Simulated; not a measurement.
# Y2, HSE06: a self-consistent calculation at fixed positions

Program: an electronic-structure code (development build), plane waves with its own PAW datasets. The cell is a known structure type with other elements put in, at an estimated volume. It was generated, and needn't be a real material.

## Input

Lengths are in Å, energies in eV and positions fractional. Keys for the starting density, mixing and convergence are left out.

```yaml
crystal:
  lattice:
    - [1.85753, 3.217334, 0.0]
    - [-1.85753, 3.217334, 0.0]
    - [0.0, 0.0, 5.832063]
  atoms:
    - { symbol: "Y", position: [0.33333, 0.33334, 0.25] }
    - { symbol: "Y", position: [0.66666, 0.66667, 0.75] }
kpoints:
  mp_grid: { grid: [4, 4, 2], shift: [0, 0, 0] }
magnetization:
  spin_polarized: false
scf:
  occupations: { method: fermi_dirac }
hamiltonian:
  pseudopotentials: { kind: paw }
  xc: hse06
basis:
  ecutwfc: 420
```

## Result

The hybrid ran on the mesh above. Its free energy and density were then corrected to a 6×6×3 mesh, by adding the change that a PBE run showed between the two meshes.

- Free energy: -7702.1812 eV per cell, -3851.0906 eV per atom (its zero depends on the PAW datasets)
- Valence electrons: 22
- k-points at the start of the run: 8
- Spin: not polarised

Electrons near each atom are the smooth valence density's integral over a sphere (radii in Å: Y 1.40). The spheres may overlap, only waves up to 11 Å⁻¹ are summed, and the values aren't ionic charges.

| Atom | Electrons |
|---|---|
| Y 1 | 8.74 |
| Y 2 | 8.74 |

Long-wave Fourier components of the smooth valence density, as its integral over the cell times exp(-iG·r), in electrons:

| h k l | d, Å | Re | Im |
|---|---|---|---|
| 0 1 0 | 3.217 | -5.53 | 0.00 |
| 1 0 0 | 3.217 | -5.53 | 0.00 |
| 1 1 0 | 3.217 | -5.53 | 0.00 |
| 0 0 2 | 2.916 | -9.90 | 0.00 |
| 0 1 1 | 2.817 | -8.26 | 0.00 |
| 0 1 -1 | 2.817 | 8.26 | 0.00 |
| 1 0 1 | 2.817 | -8.26 | 0.00 |
| 1 0 -1 | 2.817 | 8.26 | 0.00 |
| 1 1 1 | 2.817 | 8.26 | 0.00 |
| 1 1 -1 | 2.817 | -8.26 | 0.00 |
| 0 1 2 | 2.161 | 3.42 | 0.00 |
| 0 1 -2 | 2.161 | 3.42 | 0.00 |
| 1 0 2 | 2.161 | 3.42 | 0.00 |
| 1 0 -2 | 2.161 | 3.42 | 0.00 |

This state isn't known to be the ground state.
